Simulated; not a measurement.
# YB2Ru3, a composed functional: a self-consistent calculation at fixed positions

Program: an electronic-structure code (development build), plane waves with its own PAW datasets. The cell is disordered. It was generated, and needn't be a real material.

## Input

Lengths are in Å, energies in eV and positions fractional. Keys for the starting density, mixing and convergence are left out.

```yaml
crystal:
  lattice:
    - [4.509805, 0.895734, 0.517536]
    - [-0.091894, 4.376307, 0.064906]
    - [0.5293, -0.294025, 4.521835]
  atoms:
    - { symbol: "Y", position: [0.188826, 0.622879, 0.669828] }
    - { symbol: B, position: [0.539205, 0.691038, 0.018073] }
    - { symbol: B, position: [0.97809, 0.16994, 0.78884] }
    - { symbol: Ru, position: [0.222524, 0.089054, 0.276538] }
    - { symbol: Ru, position: [0.697256, 0.301505, 0.240262] }
    - { symbol: Ru, position: [0.552894, 0.062132, 0.730885] }
kpoints:
  mp_grid: { grid: [4, 4, 4], shift: [0.5, 0.0, 0.0] }
magnetization:
  spin_polarized: false
scf:
  occupations: { method: fermi_dirac }
  lower_state_search: "off"
hamiltonian:
  pseudopotentials: { kind: paw }
  xc: { exchange: { slater: 0.45, rpw86: 0.55 }, correlation: lyp }
basis:
  ecutwfc: 420
```

## Result

- Free energy: -21575.4529 eV per cell, -3595.9088 eV per atom (its zero depends on the PAW datasets)
- Energy extrapolated to zero smearing: -21575.3730 eV per cell
- Valence electrons: 65
- k-points at the start of the run: 32
- Spin: not polarised

Electrons near each atom are the smooth valence density's integral over a sphere (radii in Å: Y 1.40, B 1.15, Ru 1.40). The spheres may overlap, only waves up to 11 Å⁻¹ are summed, and the values aren't ionic charges.

| Atom | Electrons |
|---|---|
| Y 1 | 9.25 |
| B 2 | 2.81 |
| B 3 | 2.89 |
| Ru 4 | 15.41 |
| Ru 5 | 15.43 |
| Ru 6 | 15.43 |

Long-wave Fourier components of the smooth valence density, as the integral over the cell of the density times exp(-iG·r), in electrons:

| h k l | d, Å | Re | Im |
|---|---|---|---|
| 0 0 1 | 4.440 | -3.88 | -4.00 |
| 1 0 0 | 4.440 | -10.9 | -2.63 |
| 0 1 0 | 4.292 | 12.9 | -17.7 |
| 1 0 1 | 3.565 | -0.63 | 0.68 |
| 1 1 0 | 3.429 | 2.10 | -0.14 |
| 0 1 -1 | 3.239 | 12.1 | -1.49 |
| 0 1 1 | 2.952 | -13.4 | 1.16 |
| 1 1 1 | 2.854 | -16.1 | -13.2 |
| 1 0 -1 | 2.837 | -1.87 | 8.49 |
| 1 -1 0 | 2.828 | -13.5 | -8.67 |
| 1 -1 1 | 2.642 | -11.2 | -9.58 |
| 1 1 -1 | 2.592 | 17.0 | 6.79 |
| 0 0 2 | 2.220 | -21.6 | -3.02 |
| 2 0 0 | 2.220 | -7.66 | -13.1 |

This state isn't known to be the ground state.
